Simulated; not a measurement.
# PtIBi2O4, revPBE: a self-consistent calculation at fixed positions

Program: an electronic-structure code (development build), plane waves with its own PAW datasets. The cell is a known structure type with other elements put in, then strained and with its atoms displaced. It was generated, and needn't be a real material.

## Input

Lengths are in Å, energies in eV and positions fractional. Keys for the starting density, mixing and convergence are left out.

```yaml
crystal:
  lattice:
    - [3.812973, 0.008085, -0.004055]
    - [0.008085, 3.821179, -0.053107]
    - [-0.009574, -0.125404, 9.048096]
  atoms:
    - { symbol: Pt, position: [0.014632, 0.977959, 0.010514] }
    - { symbol: I, position: [0.00405, 0.009658, 0.499822] }
    - { symbol: Bi, position: [0.55729, 0.483279, 0.73095] }
    - { symbol: Bi, position: [0.527124, 0.525632, 0.286986] }
    - { symbol: O, position: [0.468493, 0.01314, 0.848236] }
    - { symbol: O, position: [0.999813, 0.464462, 0.845053] }
    - { symbol: O, position: [0.494553, 0.983582, 0.16226] }
    - { symbol: O, position: [0.002246, 0.491698, 0.133226] }
kpoints:
  mp_grid: { grid: [5, 5, 2], shift: [0.5, 0.0, 0.0] }
magnetization:
  spin_polarized: false
scf:
  occupations: { method: methfessel_paxton, width: 0.1502 }
  lower_state_search: "off"
hamiltonian:
  pseudopotentials: { kind: paw }
  xc: revpbe
basis:
  ecutwfc: 420
```

## Result

- Free energy: -47135.3614 eV per cell, -5891.9202 eV per atom (its zero depends on the PAW datasets)
- Energy extrapolated to zero smearing: -47135.3606 eV per cell
- Valence electrons: 89
- k-points at the start of the run: 26
- Spin: not polarised

Electrons near each atom are the smooth valence density's integral over a sphere (radii in Å: Pt 1.40, I 1.40, Bi 1.40, O 0.95). The spheres may overlap, only waves up to 11 Å⁻¹ are summed, and the values aren't ionic charges.

| Atom | Electrons |
|---|---|
| Pt 1 | 16.57 |
| I 2 | 15.20 |
| Bi 3 | 12.99 |
| Bi 4 | 12.77 |
| O 5 | 5.61 |
| O 6 | 5.67 |
| O 7 | 5.61 |
| O 8 | 5.56 |

Long-wave Fourier components of the smooth valence density, as its integral over the cell times exp(-iG·r), in electrons:

| h k l | d, Å | Re | Im |
|---|---|---|---|
| 0 0 1 | 9.046 | 9.77 | -0.55 |
| 0 0 2 | 4.523 | 0.40 | 0.41 |
| 0 1 0 | 3.820 | 5.74 | 0.30 |
| 1 0 0 | 3.813 | 6.36 | 2.32 |
| 0 1 -1 | 3.555 | -0.58 | 3.02 |
| 1 0 -1 | 3.516 | 5.66 | -2.35 |
| 1 0 1 | 3.511 | 3.36 | -2.09 |
| 0 1 1 | 3.485 | 7.15 | -0.17 |
| 0 0 3 | 3.015 | -8.32 | -4.31 |
| 0 1 -2 | 2.959 | 32.4 | 3.16 |
| 1 0 -2 | 2.918 | 34.6 | -1.15 |
| 1 0 2 | 2.912 | 35.6 | -7.88 |
| 0 1 2 | 2.879 | 33.3 | -1.43 |
| 1 1 0 | 2.704 | 15.9 | -6.47 |

This state isn't known to be the ground state.
